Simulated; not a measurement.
# Ca2Pd6O8, PBE: a self-consistent calculation at fixed positions

Program: an electronic-structure code (development build), plane waves with its own PAW datasets. The cell is a slab in vacuum. It was generated, and needn't be a real material.

## Input

Lengths are in Å, energies in eV and positions fractional. Keys for the starting density, mixing and convergence are left out.

```yaml
crystal:
  lattice:
    - [5.915534, 0.0, 0.0]
    - [-0.480363, -5.561896, 0.0]
    - [0.0, 0.0, 21.35406994]
  atoms:
    - { symbol: Ca, position: [0.015904, 0.984688, 0.53037706] }
    - { symbol: Ca, position: [0.498871, 0.499247, 0.40018006] }
    - { symbol: Pd, position: [0.543259, 0.00172, 0.59972716] }
    - { symbol: Pd, position: [0.007218, 0.758396, 0.39805058] }
    - { symbol: Pd, position: [0.515702, 0.999129, 0.46656118] }
    - { symbol: Pd, position: [0.014043, 0.240283, 0.39840763] }
    - { symbol: Pd, position: [0.780001, 0.492187, 0.53507753] }
    - { symbol: Pd, position: [0.268247, 0.492105, 0.53287382] }
    - { symbol: O, position: [0.277483, 0.24049, 0.60068888] }
    - { symbol: O, position: [0.776661, 0.729545, 0.60092947] }
    - { symbol: O, position: [0.271483, 0.745348, 0.4660576] }
    - { symbol: O, position: [0.758926, 0.237491, 0.46362418] }
    - { symbol: O, position: [0.778647, 0.751053, 0.46524049] }
    - { symbol: O, position: [0.26012, 0.247168, 0.46965813] }
    - { symbol: O, position: [0.784849, 0.229376, 0.59991848] }
    - { symbol: O, position: [0.284636, 0.738179, 0.60194942] }
kpoints:
  mp_grid: { grid: [3, 3, 1], shift: [0.0, 0.5, 0.0] }
magnetization:
  spin_polarized: false
scf:
  occupations: { method: fermi_dirac }
  lower_state_search: "off"
hamiltonian:
  pseudopotentials: { kind: paw }
  xc: pbe
efield:
  axis: 3
  dipole_correction: true
  amplitude: -0.209
basis:
  ecutwfc: 420
```

## Result

- Free energy: -49999.6013 eV per cell, -3124.9751 eV per atom (its zero depends on the PAW datasets)
- Energy extrapolated to zero smearing: -49999.3409 eV per cell
- Valence electrons: 176
- k-points at the start of the run: 5
- Spin: not polarised

Electrons near each atom are the smooth valence density's integral over a sphere (radii in Å: Ca 1.40, Pd 1.40, O 0.95). The spheres may overlap, only waves up to 11 Å⁻¹ are summed, and the values aren't ionic charges.

| Atom | Electrons |
|---|---|
| Ca 1 | 8.62 |
| Ca 2 | 8.44 |
| Pd 3 | 17.54 |
| Pd 4 | 17.32 |
| Pd 5 | 17.74 |
| Pd 6 | 17.26 |
| Pd 7 | 17.55 |
| Pd 8 | 17.70 |
| O 9 | 5.46 |
| O 10 | 5.51 |
| O 11 | 5.70 |
| O 12 | 5.71 |
| O 13 | 5.66 |
| O 14 | 5.68 |
| O 15 | 5.60 |
| O 16 | 5.49 |

Long-wave Fourier components of the smooth valence density, as its integral over the cell times exp(-iG·r), in electrons:

| h k l | d, Å | Re | Im |
|---|---|---|---|
| 0 0 1 | 21.354 | -155 | -1.58 |
| 0 0 2 | 10.677 | 103 | 2.01 |
| 0 0 3 | 7.118 | -38.9 | -1.13 |
| 1 0 0 | 5.894 | 2.44 | 2.52 |
| 1 0 1 | 5.681 | -3.73 | -20.0 |
| 1 0 -1 | 5.681 | 2.50 | 15.9 |
| 0 1 0 | 5.562 | 2.14 | -0.84 |
| 0 1 1 | 5.382 | -0.30 | 4.89 |
| 0 1 -1 | 5.382 | -0.89 | -3.17 |
| 0 0 4 | 5.338 | -12.0 | -0.24 |
| 1 0 2 | 5.160 | 0.97 | 27.3 |
| 1 0 -2 | 5.160 | -8.61 | -25.5 |
| 0 1 2 | 4.933 | -3.86 | -4.59 |
| 0 1 -2 | 4.933 | -2.69 | 2.84 |

This state isn't known to be the ground state.
